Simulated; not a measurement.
# Si2Cu2Pr2, PBE: a self-consistent calculation at fixed positions

Program: an electronic-structure code (development build), plane waves with its own PAW datasets. The cell is strained, with displaced atoms. It was generated, and needn't be a real material.

## Input

Lengths are in Å, energies in eV and positions fractional. Keys for the starting density, mixing and convergence are left out.

```yaml
crystal:
  lattice:
    - [4.226562, 0.049031, -0.086599]
    - [-2.070819, 3.698414, 0.051751]
    - [-0.162204, 0.018279, 8.463489]
  atoms:
    - { symbol: Si, position: [0.30678, 0.551317, 0.768955], spin: 0.0 }
    - { symbol: Si, position: [0.617727, 0.302033, 0.233376], spin: 0.0 }
    - { symbol: Cu, position: [0.366141, 0.629515, 0.226256], spin: 1.0 }
    - { symbol: Cu, position: [0.646041, 0.315932, 0.754741], spin: -1.0 }
    - { symbol: Pr, position: [0.911595, 0.918916, 0.986441], spin: 2.0 }
    - { symbol: Pr, position: [0.990394, 0.979583, 0.506267], spin: -2.0 }
kpoints:
  mp_grid: { grid: [5, 5, 2], shift: [0.5, 0.5, 0.0] }
magnetization:
  spin_polarized: true
scf:
  occupations: { method: fermi_dirac, width: 0.0426 }
hamiltonian:
  pseudopotentials: { kind: paw }
  xc: pbe
basis:
  ecutwfc: 420
```

## Result

- Free energy: -28393.1657 eV per cell, -4732.1943 eV per atom (its zero depends on the PAW datasets)
- Energy extrapolated to zero smearing: -28393.1142 eV per cell
- Valence electrons: 72
- k-points at the start of the run: 26
- Spin: collinear
- Total spin moment of the cell: about -0.2 μB

Electrons near each atom are the smooth valence density's integral over a sphere (radii in Å: Si 1.40, Cu 1.40, Pr 1.40). The spheres may overlap, only waves up to 11 Å⁻¹ are summed, and the values aren't ionic charges. The spin moments are the program's own, from other spheres that don't overlap.

| Atom | Electrons | Spin moment, μB |
|---|---|---|
| Si 1 | 3.55 | 0.00 |
| Si 2 | 3.43 | 0.00 |
| Cu 3 | 18.69 | 0.00 |
| Cu 4 | 18.75 | 0.00 |
| Pr 5 | 10.41 | 2.02 |
| Pr 6 | 10.35 | -2.23 |

Long-wave Fourier components of the smooth valence density, as the integral over the cell of the density times exp(-iG·r), in electrons:

| h k l | d, Å | Re | Im |
|---|---|---|---|
| 0 0 1 | 8.458 | 4.04 | 1.61 |
| 0 0 2 | 4.229 | -20.2 | -3.04 |
| 0 1 0 | 3.722 | -6.08 | 0.32 |
| 1 0 0 | 3.710 | -8.82 | 4.58 |
| 1 -1 0 | 3.637 | 4.75 | 1.92 |
| 1 0 -1 | 3.439 | 18.3 | -0.47 |
| 0 1 1 | 3.413 | 20.1 | 7.57 |
| 0 1 -1 | 3.400 | -25.6 | -0.49 |
| 1 -1 -1 | 3.387 | -26.1 | 7.31 |
| 1 0 1 | 3.358 | -24.2 | 3.72 |
| 1 -1 1 | 3.298 | 25.0 | -2.01 |
| 1 0 -2 | 2.835 | 31.9 | -0.56 |
| 0 0 3 | 2.819 | -8.09 | 0.58 |
| 1 -1 -2 | 2.809 | 13.8 | -1.78 |

This state isn't known to be the ground state. An open f shell has many self-consistent states, and a run often ends in a higher one.
